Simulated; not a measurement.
# Cr2Mn2F10, a composed functional: a self-consistent calculation at fixed positions

Program: an electronic-structure code (development build), plane waves with its own PAW datasets. The cell matches entry 1000159 of the Crystallography Open Database, at 0.977 times its volume per atom.

## Input

Lengths are in Å, energies in eV and positions fractional. Keys for the starting density, mixing and convergence are left out.

```yaml
crystal:
  lattice:
    - [4.39360913, 3.1210699, 0.0]
    - [4.39360913, -3.1210699, 0.0]
    - [3.1483067, 0.0, -6.61244127]
  atoms:
    - { symbol: Cr, position: [0.0, 0.0, 0.0] }
    - { symbol: Cr, position: [0.0, 0.0, 0.5] }
    - { symbol: Mn, position: [0.4993, 0.5007, 0.75] }
    - { symbol: Mn, position: [0.5007, 0.4993, 0.25] }
    - { symbol: F, position: [0.9203, 0.0797, 0.75] }
    - { symbol: F, position: [0.0797, 0.9203, 0.25] }
    - { symbol: F, position: [0.718, 0.313, 0.0334] }
    - { symbol: F, position: [0.687, 0.282, 0.4666] }
    - { symbol: F, position: [0.282, 0.687, 0.9666] }
    - { symbol: F, position: [0.313, 0.718, 0.5334] }
    - { symbol: F, position: [0.2727, 0.2067, 0.8765] }
    - { symbol: F, position: [0.7933, 0.7273, 0.6235] }
    - { symbol: F, position: [0.7273, 0.7933, 0.1235] }
    - { symbol: F, position: [0.2067, 0.2727, 0.3765] }
kpoints:
  mp_grid: { grid: [4, 4, 3], shift: [0.5, 0.5, 0.5] }
magnetization:
  spin_polarized: false
scf:
  occupations: { method: fermi_dirac }
  lower_state_search: "off"
hamiltonian:
  pseudopotentials: { kind: paw }
  xc:
    exchange: { pbe: { weight: 1.0, kappa: 0.85, mu: 0.1168 } }
    correlation: pbe
basis:
  ecutwfc: 420
```

## Result

- Free energy: -22388.5509 eV per cell, -1599.1822 eV per atom (its zero depends on the PAW datasets)
- Energy extrapolated to zero smearing: -22388.0996 eV per cell
- Valence electrons: 128
- k-points at the start of the run: 16
- Spin: not polarised

Electrons near each atom are the smooth valence density's integral over a sphere (radii in Å: Cr 1.40, Mn 1.40, F 0.96). The spheres may overlap, only waves up to 11 Å⁻¹ are summed, and the values aren't ionic charges.

| Atom | Electrons |
|---|---|
| Cr 1 | 14.48 |
| Cr 2 | 14.48 |
| Mn 3 | 14.27 |
| Mn 4 | 14.27 |
| F 5 | 6.74 |
| F 6 | 6.74 |
| F 7 | 6.71 |
| F 8 | 6.71 |
| F 9 | 6.71 |
| F 10 | 6.71 |
| F 11 | 6.68 |
| F 12 | 6.68 |
| F 13 | 6.68 |
| F 14 | 6.68 |

Long-wave Fourier components of the smooth valence density, as its integral over the cell times exp(-iG·r), in electrons:

| h k l | d, Å | Re | Im |
|---|---|---|---|
| 0 1 0 | 4.906 | 3.23 | 0.00 |
| 1 0 0 | 4.906 | 3.23 | 0.00 |
| 0 1 1 | 4.563 | 2.09 | 0.00 |
| 1 0 1 | 4.563 | -2.09 | 0.00 |
| 1 1 0 | 3.967 | 56.4 | 0.00 |
| 0 1 -1 | 3.518 | 0.73 | 0.00 |
| 1 0 -1 | 3.518 | -0.73 | 0.00 |
| 1 1 2 | 3.343 | 7.59 | 0.00 |
| 0 0 2 | 3.306 | 7.62 | 0.00 |
| 0 1 2 | 3.158 | 46.6 | 0.00 |
| 1 0 2 | 3.158 | 46.6 | 0.00 |
| 1 -1 0 | 3.121 | 47.9 | 0.00 |
| 1 -1 1 | 2.822 | -5.66 | 0.00 |
| 1 -1 -1 | 2.822 | 5.66 | 0.00 |

This state isn't known to be the ground state.
